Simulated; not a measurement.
# SmRh3, RPBE: a self-consistent calculation at fixed positions

Program: an electronic-structure code (development build), plane waves with its own PAW datasets. The cell is a known structure type with other elements put in, at an estimated volume. It was generated, and needn't be a real material.

## Input

Lengths are in Å, energies in eV and positions fractional. Keys for the starting density, mixing and convergence are left out.

```yaml
crystal:
  lattice:
    - [3.915713, 0.0, 0.0]
    - [0.0, 3.915713, 0.0]
    - [0.0, 0.0, 3.915713]
  atoms:
    - { symbol: Sm, position: [0.0, 0.0, 0.0] }
    - { symbol: Rh, position: [0.0, 0.5, 0.5] }
    - { symbol: Rh, position: [0.5, 0.0, 0.5] }
    - { symbol: Rh, position: [0.5, 0.5, 0.0] }
kpoints:
  mp_grid: { grid: [5, 5, 5], shift: [0.5, 0.5, 0.5] }
magnetization:
  spin_polarized: false
scf:
  occupations: { method: fermi_dirac }
  lower_state_search: "off"
hamiltonian:
  pseudopotentials: { kind: paw }
  xc: rpbe
basis:
  ecutwfc: 420
```

## Result

- Free energy: -27483.1836 eV per cell, -6870.7959 eV per atom (its zero depends on the PAW datasets)
- Energy extrapolated to zero smearing: -27482.8484 eV per cell
- Valence electrons: 67
- k-points at the start of the run: 10
- Spin: not polarised

Electrons near each atom are the smooth valence density's integral over a sphere (radii in Å: Sm 1.40, Rh 1.40). The spheres may overlap, only waves up to 11 Å⁻¹ are summed, and the values aren't ionic charges.

| Atom | Electrons |
|---|---|
| Sm 1 | 14.26 |
| Rh 2 | 16.47 |
| Rh 3 | 16.47 |
| Rh 4 | 16.47 |

Long-wave Fourier components of the smooth valence density, as the integral over the cell of the density times exp(-iG·r), in electrons:

| h k l | d, Å | Re | Im |
|---|---|---|---|
| 0 0 1 | 3.916 | -1.96 | 0.00 |
| 0 1 0 | 3.916 | -1.96 | 0.00 |
| 1 0 0 | 3.916 | -1.96 | 0.00 |
| 0 1 1 | 2.769 | -2.03 | 0.00 |
| 0 1 -1 | 2.769 | -2.03 | 0.00 |
| 1 0 1 | 2.769 | -2.03 | 0.00 |
| 1 0 -1 | 2.769 | -2.03 | 0.00 |
| 1 1 0 | 2.769 | -2.03 | 0.00 |
| 1 -1 0 | 2.769 | -2.03 | 0.00 |
| 1 1 1 | 2.261 | 29.8 | 0.00 |
| 1 1 -1 | 2.261 | 29.8 | 0.00 |
| 1 -1 1 | 2.261 | 29.8 | 0.00 |
| 1 -1 -1 | 2.261 | 29.8 | 0.00 |
| 0 0 2 | 1.958 | 24.1 | 0.00 |

This state isn't known to be the ground state. Spin polarisation was switched off, and a magnetic state may lie much lower.
